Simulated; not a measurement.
# O6AuMoSr2, r2SCAN: a self-consistent calculation at fixed positions

Program: an electronic-structure code (development build), plane waves with its own PAW datasets. The cell is a known structure type with other elements put in, then strained and with its atoms displaced. It was generated, and needn't be a real material.

## Input

Lengths are in Å, energies in eV and positions fractional. Keys for the starting density, mixing and convergence are left out.

```yaml
crystal:
  lattice:
    - [0.161079, 5.584849, 0.020843]
    - [5.448702, 0.161079, 0.159424]
    - [2.691478, 2.858137, -3.90057]
  atoms:
    - { symbol: O, position: [0.234402, 0.238352, 0.51203] }
    - { symbol: O, position: [0.782155, 0.766551, 0.463819] }
    - { symbol: Au, position: [0.483499, 0.493048, 0.014755] }
    - { symbol: Mo, position: [0.019035, 0.016553, 0.979255] }
    - { symbol: Sr, position: [0.758654, 0.250227, 0.490378] }
    - { symbol: Sr, position: [0.250196, 0.75292, 0.48479] }
    - { symbol: O, position: [0.22871, 0.274302, 0.000372] }
    - { symbol: O, position: [0.269207, 0.78728, 0.01017] }
    - { symbol: O, position: [0.791592, 0.726314, 0.994282] }
    - { symbol: O, position: [0.752148, 0.228787, 0.961605] }
kpoints:
  mp_grid: { grid: [4, 4, 5], shift: [0.0, 0.0, 0.0] }
magnetization:
  spin_polarized: false
scf:
  occupations: { method: tetrahedron }
  lower_state_search: "off"
hamiltonian:
  pseudopotentials: { kind: paw }
  xc: r2scan
basis:
  ecutwfc: 500
```

## Result

- Free energy: -28655.5102 eV per cell, -2865.5510 eV per atom (its zero depends on the PAW datasets)
- Valence electrons: 89
- k-points at the start of the run: 42
- Spin: not polarised

Electrons near each atom are the smooth valence density's integral over a sphere (radii in Å: O 0.95, Au 1.40, Mo 1.40, Sr 1.40). The spheres may overlap, only waves up to 11 Å⁻¹ are summed, and the values aren't ionic charges.

| Atom | Electrons |
|---|---|
| O 1 | 5.86 |
| O 2 | 5.76 |
| Au 3 | 18.60 |
| Mo 4 | 13.98 |
| Sr 5 | 8.06 |
| Sr 6 | 8.07 |
| O 7 | 5.82 |
| O 8 | 5.90 |
| O 9 | 5.74 |
| O 10 | 5.85 |

Long-wave Fourier components of the smooth valence density, as its integral over the cell times exp(-iG·r), in electrons:

| h k l | d, Å | Re | Im |
|---|---|---|---|
| 0 1 0 | 4.615 | -3.40 | -1.75 |
| 1 0 0 | 4.580 | -1.22 | -2.87 |
| 1 0 1 | 4.559 | -5.64 | -0.23 |
| 0 1 1 | 4.375 | -2.24 | 1.13 |
| 1 1 1 | 4.011 | 20.8 | -0.31 |
| 0 0 1 | 3.986 | 21.6 | -0.72 |
| 1 -1 0 | 3.784 | 20.8 | 0.08 |
| 1 1 0 | 2.894 | 18.2 | -0.16 |
| 1 -1 1 | 2.796 | 17.3 | -0.38 |
| 2 0 1 | 2.789 | 18.5 | 1.71 |
| 1 1 2 | 2.764 | 16.1 | 0.82 |
| 0 2 1 | 2.718 | 18.7 | 0.26 |
| 1 -1 -1 | 2.696 | 16.7 | 1.01 |
| 2 1 1 | 2.444 | -7.29 | -2.35 |

This state isn't known to be the ground state.
